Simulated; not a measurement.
# YbB2Ru2Pd, PBE: a self-consistent calculation at fixed positions

Program: an electronic-structure code (development build), plane waves with its own PAW datasets. The cell is a crystal's, with a point defect. It was generated, and needn't be a real material.

## Input

Lengths are in Å, energies in eV and positions fractional. Keys for the starting density, mixing and convergence are left out.

```yaml
crystal:
  lattice:
    - [2.837861, 4.746252, -0.078023]
    - [-2.735963, 4.687421, -0.004783]
    - [-0.040326, -0.026323, 3.017914]
  atoms:
    - { symbol: Yb, position: [0.013048, 0.945304, 0.979853] }
    - { symbol: B, position: [0.39368, 0.315193, 0.015581] }
    - { symbol: B, position: [0.668731, 0.701127, 0.035298] }
    - { symbol: Ru, position: [0.514437, 0.504091, 0.416331] }
    - { symbol: Ru, position: [0.466505, 0.046773, 0.507637] }
    - { symbol: Pd, position: [0.995586, 0.497613, 0.556533] }
kpoints:
  mp_grid: { grid: [4, 4, 6], shift: [0.5, 0.0, 0.5] }
magnetization:
  spin_polarized: false
scf:
  occupations: { method: fermi_dirac }
  lower_state_search: "off"
hamiltonian:
  pseudopotentials: { kind: paw }
  xc: pbe
basis:
  ecutwfc: 420
```

## Result

- Free energy: -32838.4089 eV per cell, -5473.0682 eV per atom (its zero depends on the PAW datasets)
- Energy extrapolated to zero smearing: -32838.3096 eV per cell
- Valence electrons: 80
- k-points at the start of the run: 48
- Spin: not polarised

Electrons near each atom are the smooth valence density's integral over a sphere (radii in Å: Yb 1.40, B 1.15, Ru 1.40, Pd 1.40). The spheres may overlap, only waves up to 11 Å⁻¹ are summed, and the values aren't ionic charges.

| Atom | Electrons |
|---|---|
| Yb 1 | 22.16 |
| B 2 | 3.55 |
| B 3 | 3.06 |
| Ru 4 | 15.67 |
| Ru 5 | 15.71 |
| Pd 6 | 17.63 |

Long-wave Fourier components of the smooth valence density, as its integral over the cell times exp(-iG·r), in electrons:

| h k l | d, Å | Re | Im |
|---|---|---|---|
| 1 0 0 | 4.842 | 6.62 | -2.24 |
| 0 1 0 | 4.753 | 1.93 | 3.22 |
| 1 1 0 | 4.715 | 2.47 | 4.68 |
| 0 0 1 | 3.017 | -9.91 | 1.21 |
| 1 -1 0 | 2.786 | 6.57 | -12.0 |
| 2 1 0 | 2.763 | 6.59 | 3.92 |
| 1 2 0 | 2.714 | 8.59 | 13.2 |
| 1 0 -1 | 2.598 | 18.5 | -9.65 |
| 0 1 1 | 2.563 | 21.6 | 10.2 |
| 1 1 -1 | 2.561 | 24.7 | 10.6 |
| 0 1 -1 | 2.531 | 21.8 | 4.31 |
| 1 0 1 | 2.525 | 19.3 | 9.03 |
| 1 1 1 | 2.522 | 22.6 | -1.38 |
| 2 0 0 | 2.421 | 37.6 | 0.13 |

This state isn't known to be the ground state.
